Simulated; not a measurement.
# ZrTe4Cl2Cs2, PBE: a self-consistent calculation at fixed positions

Program: an electronic-structure code (development build), plane waves with its own PAW datasets. The cell is disordered. It was generated, and needn't be a real material.

## Input

Lengths are in Å, energies in eV and positions fractional. Keys for the starting density, mixing and convergence are left out.

```yaml
crystal:
  lattice:
    - [6.459132, -0.320085, 1.015237]
    - [-0.013439, 5.640686, 0.776193]
    - [-0.89068, -1.150155, 9.203583]
  atoms:
    - { symbol: Zr, position: [0.707873, 0.530722, 0.754042] }
    - { symbol: Te, position: [0.059254, 0.67377, 0.49837] }
    - { symbol: Te, position: [0.875204, 0.154723, 0.515146] }
    - { symbol: Te, position: [0.271758, 0.302545, 0.659866] }
    - { symbol: Te, position: [0.813147, 0.567911, 0.241575] }
    - { symbol: Cl, position: [0.50313, 0.993824, 0.81172] }
    - { symbol: Cl, position: [0.207077, 0.541916, 0.102134] }
    - { symbol: Cs, position: [0.967138, 0.036534, 0.973604] }
    - { symbol: Cs, position: [0.424795, 0.083963, 0.294907] }
kpoints:
  mp_grid: { grid: [3, 3, 2], shift: [0.5, 0.0, 0.5] }
magnetization:
  spin_polarized: false
scf:
  occupations: { method: fermi_dirac }
  lower_state_search: "off"
hamiltonian:
  pseudopotentials: { kind: paw }
  xc: pbe
basis:
  ecutwfc: 420
```

## Result

- Free energy: -45606.9804 eV per cell, -5067.4423 eV per atom (its zero depends on the PAW datasets)
- Energy extrapolated to zero smearing: -45606.8503 eV per cell
- Valence electrons: 108
- k-points at the start of the run: 9
- Spin: not polarised

Electrons near each atom are the smooth valence density's integral over a sphere (radii in Å: Zr 1.40, Te 1.40, Cl 1.28, Cs 1.40). The spheres may overlap, only waves up to 11 Å⁻¹ are summed, and the values aren't ionic charges.

| Atom | Electrons |
|---|---|
| Zr 1 | 9.66 |
| Te 2 | 13.98 |
| Te 3 | 14.02 |
| Te 4 | 14.01 |
| Te 5 | 14.00 |
| Cl 6 | 6.16 |
| Cl 7 | 6.15 |
| Cs 8 | 6.69 |
| Cs 9 | 6.69 |

Long-wave Fourier components of the smooth valence density, as its integral over the cell times exp(-iG·r), in electrons:

| h k l | d, Å | Re | Im |
|---|---|---|---|
| 0 0 1 | 9.297 | -23.6 | 5.66 |
| 1 0 0 | 6.529 | 20.0 | 5.90 |
| 0 1 0 | 5.691 | -12.8 | -7.51 |
| 1 0 1 | 5.515 | -6.58 | -7.32 |
| 1 0 -1 | 5.186 | -21.1 | 8.99 |
| 0 1 1 | 4.886 | 15.0 | 11.6 |
| 0 1 -1 | 4.822 | -11.1 | 2.05 |
| 0 0 2 | 4.649 | -3.15 | -11.2 |
| 1 -1 0 | 4.356 | -1.29 | -10.4 |
| 1 1 0 | 4.227 | -13.3 | 4.05 |
| 1 -1 1 | 3.995 | -3.81 | 13.5 |
| 1 1 1 | 3.927 | -2.20 | -6.72 |
| 1 0 2 | 3.909 | 16.6 | -13.5 |
| 1 -1 -1 | 3.897 | 15.2 | -11.5 |

This state isn't known to be the ground state.
